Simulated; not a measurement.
# F8Na4Eu4, r2SCAN: a self-consistent calculation at fixed positions

Program: an electronic-structure code (development build), plane waves with its own PAW datasets. The cell is a known structure type with other elements put in, then strained and with its atoms displaced. It was generated, and needn't be a real material.

## Input

Lengths are in Å, energies in eV and positions fractional. Keys for the starting density, mixing and convergence are left out.

```yaml
crystal:
  lattice:
    - [-0.073146, 7.094777, 3.46334]
    - [5.222448, -0.019857, 3.497947]
    - [5.346925, 0.003343, -3.475335]
  atoms:
    - { symbol: F, position: [0.099875, 0.186128, 0.045053] }
    - { symbol: F, position: [0.138414, 0.672016, 0.589888] }
    - { symbol: F, position: [0.860494, 0.822642, 0.950243] }
    - { symbol: F, position: [0.854992, 0.31007, 0.413393] }
    - { symbol: F, position: [0.6358, 0.938305, 0.260822] }
    - { symbol: F, position: [0.616119, 0.460167, 0.862854] }
    - { symbol: F, position: [0.382242, 0.032834, 0.74845] }
    - { symbol: F, position: [0.369862, 0.571118, 0.128491] }
    - { symbol: Na, position: [0.123614, 0.440426, 0.3108] }
    - { symbol: Na, position: [0.883094, 0.575973, 0.717129] }
    - { symbol: Na, position: [0.638843, 0.194844, 0.574392] }
    - { symbol: Na, position: [0.375774, 0.832752, 0.433804] }
    - { symbol: Eu, position: [0.607316, 0.690544, 0.066231] }
    - { symbol: Eu, position: [0.375491, 0.309836, 0.951481] }
    - { symbol: Eu, position: [0.087169, 0.96465, 0.79352] }
    - { symbol: Eu, position: [0.882052, 0.067642, 0.222929] }
kpoints:
  mp_grid: { grid: [3, 4, 4], shift: [0.0, 0.0, 0.0] }
magnetization:
  spin_polarized: false
scf:
  occupations: { method: fermi_dirac }
  lower_state_search: standard
hamiltonian:
  pseudopotentials: { kind: paw }
  xc: r2scan
total_charge: -1
basis:
  ecutwfc: 500
```

## Result

- Free energy: -47529.1844 eV per cell, -2970.5740 eV per atom (its zero depends on the PAW datasets)
- Energy extrapolated to zero smearing: -47528.7239 eV per cell
- Valence electrons: 161
- k-points at the start of the run: 26
- Spin: not polarised

Electrons near each atom are the smooth valence density's integral over a sphere (radii in Å: F 0.96, Na 1.40, Eu 1.40). The spheres may overlap, only waves up to 11 Å⁻¹ are summed, and the values aren't ionic charges.

| Atom | Electrons |
|---|---|
| F 1 | 6.75 |
| F 2 | 6.73 |
| F 3 | 6.74 |
| F 4 | 6.78 |
| F 5 | 6.77 |
| F 6 | 6.76 |
| F 7 | 6.76 |
| F 8 | 6.77 |
| Na 9 | 8.34 |
| Na 10 | 8.37 |
| Na 11 | 8.39 |
| Na 12 | 8.34 |
| Eu 13 | 15.05 |
| Eu 14 | 14.96 |
| Eu 15 | 14.97 |
| Eu 16 | 15.01 |

Long-wave Fourier components of the smooth valence density, as its integral over the cell times exp(-iG·r), in electrons:

| h k l | d, Å | Re | Im |
|---|---|---|---|
| 1 0 0 | 7.106 | 1.56 | 2.84 |
| 0 0 1 | 5.427 | 22.4 | -0.42 |
| 1 0 -1 | 5.413 | -24.1 | -3.24 |
| 0 1 0 | 5.367 | 8.41 | -0.66 |
| 1 1 0 | 5.340 | 9.74 | -1.31 |
| 0 1 1 | 5.284 | -6.55 | 1.16 |
| 1 -1 -1 | 4.247 | 2.34 | -1.11 |
| 1 1 1 | 4.234 | -5.75 | -2.14 |
| 1 0 1 | 3.692 | -0.14 | 1.16 |
| 2 0 -1 | 3.678 | 2.65 | -2.96 |
| 1 -1 0 | 3.677 | 13.1 | 6.51 |
| 2 1 0 | 3.651 | 13.2 | 5.26 |
| 2 0 0 | 3.553 | 6.60 | 1.70 |
| 1 1 -1 | 3.487 | -2.60 | -0.77 |

This state isn't known to be the ground state.
